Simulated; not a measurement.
# Tl2Be2, PBE: a self-consistent calculation at fixed positions

Program: an electronic-structure code (development build), plane waves with its own PAW datasets. The cell is a known structure type with other elements put in, then strained and with its atoms displaced. It was generated, and needn't be a real material.

## Input

Lengths are in Å, energies in eV and positions fractional. Keys for the starting density, mixing and convergence are left out.

```yaml
crystal:
  lattice:
    - [4.363783, -0.007547, 0.097708]
    - [-0.007547, 4.346989, -0.053495]
    - [0.083621, -0.045783, 3.823514]
  atoms:
    - { symbol: Tl, position: [0.507431, 0.428062, 0.914824] }
    - { symbol: Be, position: [0.984548, 0.533358, 0.485118] }
    - { symbol: Be, position: [0.495349, 0.060148, 0.611244] }
    - { symbol: Tl, position: [0.972782, 0.027076, 0.058835] }
kpoints:
  mp_grid: { grid: [4, 4, 5], shift: [0.0, 0.0, 0.0] }
magnetization:
  spin_polarized: false
scf:
  occupations: { method: fermi_dirac }
  lower_state_search: "off"
hamiltonian:
  pseudopotentials: { kind: paw }
  xc: pbe
basis:
  ecutwfc: 420
```

## Result

- Free energy: -23068.5930 eV per cell, -5767.1483 eV per atom (its zero depends on the PAW datasets)
- Energy extrapolated to zero smearing: -23068.5648 eV per cell
- Valence electrons: 30
- k-points at the start of the run: 42
- Spin: not polarised

Electrons near each atom are the smooth valence density's integral over a sphere (radii in Å: Tl 1.40, Be 1.31). The spheres may overlap, only waves up to 11 Å⁻¹ are summed, and the values aren't ionic charges.

| Atom | Electrons |
|---|---|
| Tl 1 | 11.62 |
| Be 2 | 1.44 |
| Be 3 | 2.09 |
| Tl 4 | 11.44 |

Long-wave Fourier components of the smooth valence density, as its integral over the cell times exp(-iG·r), in electrons:

| h k l | d, Å | Re | Im |
|---|---|---|---|
| 1 0 0 | 4.361 | -0.14 | 2.10 |
| 0 1 0 | 4.346 | 0.79 | -5.84 |
| 0 0 1 | 3.820 | 13.9 | 1.78 |
| 1 -1 0 | 3.082 | 12.0 | -1.43 |
| 1 1 0 | 3.074 | 12.6 | 3.08 |
| 1 0 1 | 2.938 | 0.60 | -4.96 |
| 0 1 -1 | 2.904 | -0.13 | 1.59 |
| 0 1 1 | 2.835 | 2.30 | -8.34 |
| 1 0 -1 | 2.812 | 0.08 | 7.14 |
| 1 -1 1 | 2.458 | 11.1 | 0.05 |
| 1 1 1 | 2.412 | 8.01 | 2.15 |
| 1 1 -1 | 2.379 | 10.1 | 1.24 |
| 1 -1 -1 | 2.344 | 6.32 | -0.86 |
| 2 0 0 | 2.180 | 8.62 | 1.09 |

This state isn't known to be the ground state.
